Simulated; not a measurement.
# Cu5Al5, r2SCAN: a self-consistent calculation at fixed positions

Program: an electronic-structure code (development build), plane waves with its own PAW datasets. The cell matches entry 9017529 of the Crystallography Open Database, at 1.043 times its volume per atom.

## Input

Lengths are in Å, energies in eV and positions fractional. Keys for the starting density, mixing and convergence are left out.

```yaml
crystal:
  lattice:
    - [0.0, 4.163224, 0.0]
    - [2.101206, -2.081612, -5.745919]
    - [-6.11857, 2.081612, 0.0]
  atoms:
    - { symbol: Cu, position: [0.0, 0.0, 0.0] }
    - { symbol: Cu, position: [0.256, 0.24, 0.728] }
    - { symbol: Cu, position: [0.744, 0.76, 0.272] }
    - { symbol: Cu, position: [0.109, 0.772, 0.554] }
    - { symbol: Cu, position: [0.891, 0.228, 0.446] }
    - { symbol: Al, position: [0.5, 0.5, 0.5] }
    - { symbol: Al, position: [0.155, 0.457, 0.147] }
    - { symbol: Al, position: [0.845, 0.543, 0.853] }
    - { symbol: Al, position: [0.382, 0.987, 0.223] }
    - { symbol: Al, position: [0.618, 0.013, 0.777] }
kpoints:
  mp_grid: { grid: [5, 3, 3], shift: [0.5, 0.5, 0.5] }
magnetization:
  spin_polarized: false
scf:
  occupations: { method: fermi_dirac, width: 0.0186 }
  lower_state_search: "off"
hamiltonian:
  pseudopotentials: { kind: paw }
  xc: r2scan
basis:
  ecutwfc: 500
```

## Result

- Free energy: -35860.2959 eV per cell, -3586.0296 eV per atom (its zero depends on the PAW datasets)
- Energy extrapolated to zero smearing: -35860.2949 eV per cell
- Valence electrons: 110
- k-points at the start of the run: 23
- Spin: not polarised

Electrons near each atom are the smooth valence density's integral over a sphere (radii in Å: Cu 1.40, Al 1.40). The spheres may overlap, only waves up to 11 Å⁻¹ are summed, and the values aren't ionic charges.

| Atom | Electrons |
|---|---|
| Cu 1 | 18.90 |
| Cu 2 | 18.85 |
| Cu 3 | 18.85 |
| Cu 4 | 18.75 |
| Cu 5 | 18.75 |
| Al 6 | 2.22 |
| Al 7 | 2.13 |
| Al 8 | 2.13 |
| Al 9 | 2.18 |
| Al 10 | 2.18 |

Long-wave Fourier components of the smooth valence density, as its integral over the cell times exp(-iG·r), in electrons:

| h k l | d, Å | Re | Im |
|---|---|---|---|
| 0 0 1 | 5.746 | -19.3 | 0.00 |
| 0 1 0 | 5.746 | 22.8 | 0.00 |
| 0 1 -1 | 5.014 | -9.42 | 0.00 |
| 1 0 0 | 3.845 | 38.2 | 0.00 |
| 1 -1 1 | 3.845 | 38.2 | 0.00 |
| 1 0 1 | 3.580 | 29.5 | 0.00 |
| 1 -1 0 | 3.580 | 29.5 | 0.00 |
| 0 1 1 | 3.506 | 31.7 | 0.00 |
| 0 1 -2 | 3.018 | 4.82 | 0.00 |
| 0 2 -1 | 3.017 | 43.9 | 0.00 |
| 1 0 -1 | 2.913 | -39.4 | 0.00 |
| 1 -1 2 | 2.913 | -39.4 | 0.00 |
| 1 1 0 | 2.913 | 5.91 | 0.00 |
| 1 -2 1 | 2.913 | 5.92 | 0.00 |

This state isn't known to be the ground state.
